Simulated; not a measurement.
# Mn2HgO3, a composed functional: a self-consistent calculation at fixed positions

Program: an electronic-structure code (development build), plane waves with its own PAW datasets. The cell is a known structure type with other elements put in, then strained and with its atoms displaced. It was generated, and needn't be a real material.

## Input

Lengths are in Å, energies in eV and positions fractional. Keys for the starting density, mixing and convergence are left out.

```yaml
crystal:
  lattice:
    - [2.684533, 4.886405, -0.014276]
    - [-2.592848, 4.833471, -0.113713]
    - [0.066864, -0.049689, 3.765754]
  atoms:
    - { symbol: Mn, position: [0.358155, 0.309316, 0.540912] }
    - { symbol: Mn, position: [0.686331, 0.67727, 0.426694] }
    - { symbol: Hg, position: [0.996296, 0.030572, 0.930657] }
    - { symbol: O, position: [0.505507, 0.461742, 0.9744] }
    - { symbol: O, position: [0.424185, 0.991578, 0.990357] }
    - { symbol: O, position: [0.98873, 0.491496, 0.028181] }
kpoints:
  mp_grid: { grid: [4, 4, 5], shift: [0.0, 0.0, 0.5] }
magnetization:
  spin_polarized: false
scf:
  occupations: { method: fermi_dirac }
  lower_state_search: "off"
hamiltonian:
  pseudopotentials: { kind: paw }
  xc: { exchange: { rpbe: 0.9, slater: 0.1 }, correlation: vwn5 }
basis:
  ecutwfc: 420
```

## Result

- Free energy: -23441.7660 eV per cell, -3906.9610 eV per atom (its zero depends on the PAW datasets)
- Energy extrapolated to zero smearing: -23441.5131 eV per cell
- Valence electrons: 68
- k-points at the start of the run: 42
- Spin: not polarised

Electrons near each atom are the smooth valence density's integral over a sphere (radii in Å: Mn 1.40, Hg 1.40, O 0.95). The spheres may overlap, only waves up to 11 Å⁻¹ are summed, and the values aren't ionic charges.

| Atom | Electrons |
|---|---|
| Mn 1 | 13.78 |
| Mn 2 | 13.88 |
| Hg 3 | 18.40 |
| O 4 | 5.43 |
| O 5 | 5.46 |
| O 6 | 5.46 |

Long-wave Fourier components of the smooth valence density, as its integral over the cell times exp(-iG·r), in electrons:

| h k l | d, Å | Re | Im |
|---|---|---|---|
| 1 1 0 | 4.858 | -3.19 | -3.55 |
| 1 0 0 | 4.675 | -1.40 | 0.32 |
| 0 1 0 | 4.596 | 0.54 | -4.73 |
| 0 0 1 | 3.763 | 6.66 | 4.19 |
| 1 1 -1 | 3.014 | 23.4 | -13.8 |
| 0 1 -1 | 2.978 | 6.82 | -8.76 |
| 1 0 1 | 2.960 | 23.4 | 1.59 |
| 1 1 1 | 2.937 | 13.1 | 2.67 |
| 1 0 -1 | 2.903 | 10.7 | -5.61 |
| 0 1 1 | 2.849 | 21.5 | 4.31 |
| 2 1 0 | 2.785 | 24.7 | -4.34 |
| 1 2 0 | 2.735 | 26.7 | -8.50 |
| 1 -1 0 | 2.637 | 25.6 | -3.88 |
| 2 2 0 | 2.429 | 12.8 | 3.44 |

This state isn't known to be the ground state.
